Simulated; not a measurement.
# BN4Li6, a composed functional: a self-consistent calculation at fixed positions

Program: an electronic-structure code (development build), plane waves with its own PAW datasets. The cell is a crystal's, with a point defect. It was generated, and needn't be a real material.

## Input

Lengths are in Å, energies in eV and positions fractional. Keys for the starting density, mixing and convergence are left out.

```yaml
crystal:
  lattice:
    - [4.733478, 0.051182, -0.000386]
    - [0.051182, 4.752501, -0.027823]
    - [-0.000437, -0.031512, 5.357112]
  atoms:
    - { symbol: B, position: [0.497183, 0.514668, 0.488082] }
    - { symbol: "N", position: [0.291691, 0.306042, 0.500011] }
    - { symbol: "N", position: [0.19567, 0.790527, 0.001924] }
    - { symbol: "N", position: [0.70267, 0.685645, 0.502687] }
    - { symbol: "N", position: [0.791561, 0.213174, 0.998619] }
    - { symbol: Li, position: [0.020715, 0.493683, 0.237219] }
    - { symbol: Li, position: [0.000623, 0.502679, 0.764021] }
    - { symbol: Li, position: [0.49869, 0.999347, 0.254606] }
    - { symbol: Li, position: [0.513025, 0.016384, 0.746888] }
    - { symbol: Li, position: [0.015015, 0.991717, 0.505216] }
    - { symbol: Li, position: [0.500433, 0.489494, 0.027296] }
kpoints:
  mp_grid: { grid: [4, 4, 4], shift: [0.5, 0.0, 0.5] }
magnetization:
  spin_polarized: false
scf:
  occupations: { method: fermi_dirac }
  lower_state_search: "off"
hamiltonian:
  pseudopotentials: { kind: paw }
  xc: { exchange: b88, correlation: lyp }
total_charge: 2
basis:
  ecutwfc: 420
```

## Result

- Free energy: -2935.4697 eV per cell, -266.8609 eV per atom (its zero depends on the PAW datasets)
- Energy extrapolated to zero smearing: -2935.2872 eV per cell
- Valence electrons: 39
- k-points at the start of the run: 32
- Spin: not polarised

Electrons near each atom are the smooth valence density's integral over a sphere (radii in Å: B 1.15, N 1.02, Li 1.40). The spheres may overlap, only waves up to 11 Å⁻¹ are summed, and the values aren't ionic charges.

| Atom | Electrons |
|---|---|
| B 1 | 4.32 |
| N 2 | 4.87 |
| N 3 | 4.29 |
| N 4 | 5.01 |
| N 5 | 4.31 |
| Li 6 | 3.04 |
| Li 7 | 3.01 |
| Li 8 | 2.87 |
| Li 9 | 2.87 |
| Li 10 | 2.77 |
| Li 11 | 3.02 |

Long-wave Fourier components of the smooth valence density, as its integral over the cell times exp(-iG·r), in electrons:

| h k l | d, Å | Re | Im |
|---|---|---|---|
| 0 0 1 | 5.357 | -2.12 | -0.43 |
| 0 1 0 | 4.751 | -3.17 | -0.24 |
| 1 0 0 | 4.733 | -1.83 | -0.28 |
| 0 1 -1 | 3.575 | 1.76 | -0.84 |
| 1 0 1 | 3.547 | 1.84 | 0.84 |
| 1 0 -1 | 3.547 | 2.99 | -0.21 |
| 0 1 1 | 3.534 | 1.93 | 0.14 |
| 1 1 0 | 3.390 | -1.37 | 0.40 |
| 1 -1 0 | 3.317 | -1.34 | -0.40 |
| 1 1 -1 | 2.875 | 10.4 | 1.11 |
| 1 1 1 | 2.854 | 10.0 | 0.37 |
| 1 -1 1 | 2.831 | -13.1 | -0.48 |
| 1 -1 -1 | 2.810 | -13.7 | 0.10 |
| 0 0 2 | 2.678 | 9.54 | -0.62 |

This state isn't known to be the ground state.
